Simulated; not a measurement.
# Ir2Mn6N2, r2SCAN: a self-consistent calculation at fixed positions

Program: an electronic-structure code (development build), plane waves with its own PAW datasets. The cell is disordered. It was generated, and needn't be a real material.

## Input

Lengths are in Å, energies in eV and positions fractional. Keys for the starting density, mixing and convergence are left out.

```yaml
crystal:
  lattice:
    - [3.883734, -0.806711, 0.269607]
    - [-0.072, 5.801616, 0.168063]
    - [0.409047, 1.525335, 5.5803]
  atoms:
    - { symbol: Ir, position: [0.263275, 0.809754, 0.52689] }
    - { symbol: Ir, position: [0.367004, 0.955262, 0.006534] }
    - { symbol: Mn, position: [0.804794, 0.851142, 0.269158] }
    - { symbol: Mn, position: [0.823468, 0.029916, 0.612628] }
    - { symbol: Mn, position: [0.954136, 0.30384, 0.182987] }
    - { symbol: Mn, position: [0.767086, 0.601249, 0.857761] }
    - { symbol: Mn, position: [0.21775, 0.377649, 0.774904] }
    - { symbol: Mn, position: [0.417583, 0.266095, 0.427779] }
    - { symbol: "N", position: [0.69672, 0.306541, 0.72509] }
    - { symbol: "N", position: [0.044096, 0.467053, 0.447372] }
kpoints:
  mp_grid: { grid: [5, 4, 4], shift: [0.5, 0.5, 0.0] }
magnetization:
  spin_polarized: false
scf:
  occupations: { method: fermi_dirac }
  lower_state_search: "off"
hamiltonian:
  pseudopotentials: { kind: paw }
  xc: r2scan
basis:
  ecutwfc: 500
```

## Result

- Free energy: -48080.7569 eV per cell, -4808.0757 eV per atom (its zero depends on the PAW datasets)
- Energy extrapolated to zero smearing: -48080.5200 eV per cell
- Valence electrons: 134
- k-points at the start of the run: 40
- Spin: not polarised

Electrons near each atom are the smooth valence density's integral over a sphere (radii in Å: Ir 1.40, Mn 1.40, N 1.02). The spheres may overlap, only waves up to 11 Å⁻¹ are summed, and the values aren't ionic charges.

| Atom | Electrons |
|---|---|
| Ir 1 | 16.33 |
| Ir 2 | 15.88 |
| Mn 3 | 14.89 |
| Mn 4 | 15.21 |
| Mn 5 | 14.86 |
| Mn 6 | 14.76 |
| Mn 7 | 15.29 |
| Mn 8 | 15.01 |
| N 9 | 4.89 |
| N 10 | 4.80 |

Long-wave Fourier components of the smooth valence density, as its integral over the cell times exp(-iG·r), in electrons:

| h k l | d, Å | Re | Im |
|---|---|---|---|
| 0 0 1 | 5.486 | -12.4 | 5.68 |
| 0 1 0 | 5.382 | 8.16 | -6.55 |
| 0 1 1 | 4.643 | -7.07 | -8.56 |
| 1 0 0 | 3.839 | 7.31 | 0.87 |
| 1 -1 0 | 3.572 | -1.05 | 4.09 |
| 1 0 1 | 3.398 | 4.77 | 0.66 |
| 0 1 -1 | 3.350 | -6.07 | 13.7 |
| 1 -1 -1 | 3.090 | -4.73 | -6.49 |
| 1 0 -1 | 2.942 | -3.39 | 9.69 |
| 1 -1 1 | 2.905 | -1.48 | -2.86 |
| 1 1 1 | 2.843 | -17.3 | -23.8 |
| 0 1 2 | 2.832 | 12.9 | -9.66 |
| 1 1 0 | 2.813 | -14.8 | 1.46 |
| 0 2 1 | 2.788 | 26.3 | 13.3 |

This state isn't known to be the ground state.
